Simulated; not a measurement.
# BaCo2C2O8, a composed functional: a self-consistent calculation at fixed positions

Program: an electronic-structure code (development build), plane waves with its own PAW datasets. The cell is a known structure type with other elements put in, at an estimated volume. It was generated, and needn't be a real material.

## Input

Lengths are in Å, energies in eV and positions fractional. Keys for the starting density, mixing and convergence are left out.

```yaml
crystal:
  lattice:
    - [4.974029, 0.0, 0.0]
    - [-2.487015, 4.307637, 0.0]
    - [0.0, 0.0, 7.867394]
  atoms:
    - { symbol: Ba, position: [0.0, 0.0, 0.0] }
    - { symbol: Co, position: [0.33333, 0.66667, 0.6528] }
    - { symbol: Co, position: [0.66667, 0.33333, 0.3472] }
    - { symbol: C, position: [0.33333, 0.66667, 0.2551] }
    - { symbol: C, position: [0.66667, 0.33333, 0.7449] }
    - { symbol: O, position: [0.4366, 0.9731, 0.229] }
    - { symbol: O, position: [0.0269, 0.4635, 0.229] }
    - { symbol: O, position: [0.5365, 0.5634, 0.229] }
    - { symbol: O, position: [0.5634, 0.0269, 0.771] }
    - { symbol: O, position: [0.9731, 0.5365, 0.771] }
    - { symbol: O, position: [0.4635, 0.4366, 0.771] }
    - { symbol: O, position: [0.33333, 0.66667, 0.4302] }
    - { symbol: O, position: [0.66667, 0.33333, 0.5698] }
kpoints:
  mp_grid: { grid: [4, 4, 3], shift: [0.0, 0.0, 0.0] }
magnetization:
  spin_polarized: false
scf:
  occupations: { method: gaussian, width: 0.2924 }
  lower_state_search: "off"
hamiltonian:
  pseudopotentials: { kind: paw }
  xc:
    exchange: { pbe: { weight: 1.0, kappa: 0.641, mu: 0.1087 } }
    correlation: pbesol
basis:
  ecutwfc: 420
```

## Result

- Free energy: -20976.0567 eV per cell, -1613.5428 eV per atom (its zero depends on the PAW datasets)
- Energy extrapolated to zero smearing: -20975.7733 eV per cell
- Valence electrons: 100
- k-points at the start of the run: 10
- Spin: not polarised

Electrons near each atom are the smooth valence density's integral over a sphere (radii in Å: Ba 1.40, Co 1.39, C 1.06, O 0.95). The spheres may overlap, only waves up to 11 Å⁻¹ are summed, and the values aren't ionic charges.

| Atom | Electrons |
|---|---|
| Ba 1 | 7.27 |
| Co 2 | 17.85 |
| Co 3 | 17.85 |
| C 4 | 5.89 |
| C 5 | 5.89 |
| O 6 | 5.90 |
| O 7 | 5.90 |
| O 8 | 5.90 |
| O 9 | 5.90 |
| O 10 | 5.90 |
| O 11 | 5.90 |
| O 12 | 5.87 |
| O 13 | 5.87 |

Long-wave Fourier components of the smooth valence density, as its integral over the cell times exp(-iG·r), in electrons:

| h k l | d, Å | Re | Im |
|---|---|---|---|
| 0 0 1 | 7.867 | -16.4 | 0.00 |
| 1 -1 0 | 4.308 | -26.1 | 0.00 |
| 0 1 0 | 4.308 | -26.1 | 0.00 |
| 1 0 0 | 4.308 | -26.1 | 0.00 |
| 0 0 2 | 3.934 | -32.4 | 0.00 |
| 1 -1 1 | 3.778 | 7.78 | 0.00 |
| 1 -1 -1 | 3.778 | 24.4 | 0.00 |
| 0 1 1 | 3.778 | 7.78 | 0.00 |
| 0 1 -1 | 3.778 | 24.4 | 0.00 |
| 1 0 1 | 3.778 | 24.4 | 0.00 |
| 1 0 -1 | 3.778 | 7.78 | 0.00 |
| 1 -1 2 | 2.905 | 28.8 | 0.00 |
| 1 -1 -2 | 2.905 | -0.55 | 0.00 |
| 0 1 2 | 2.905 | 28.8 | 0.00 |

This state isn't known to be the ground state.
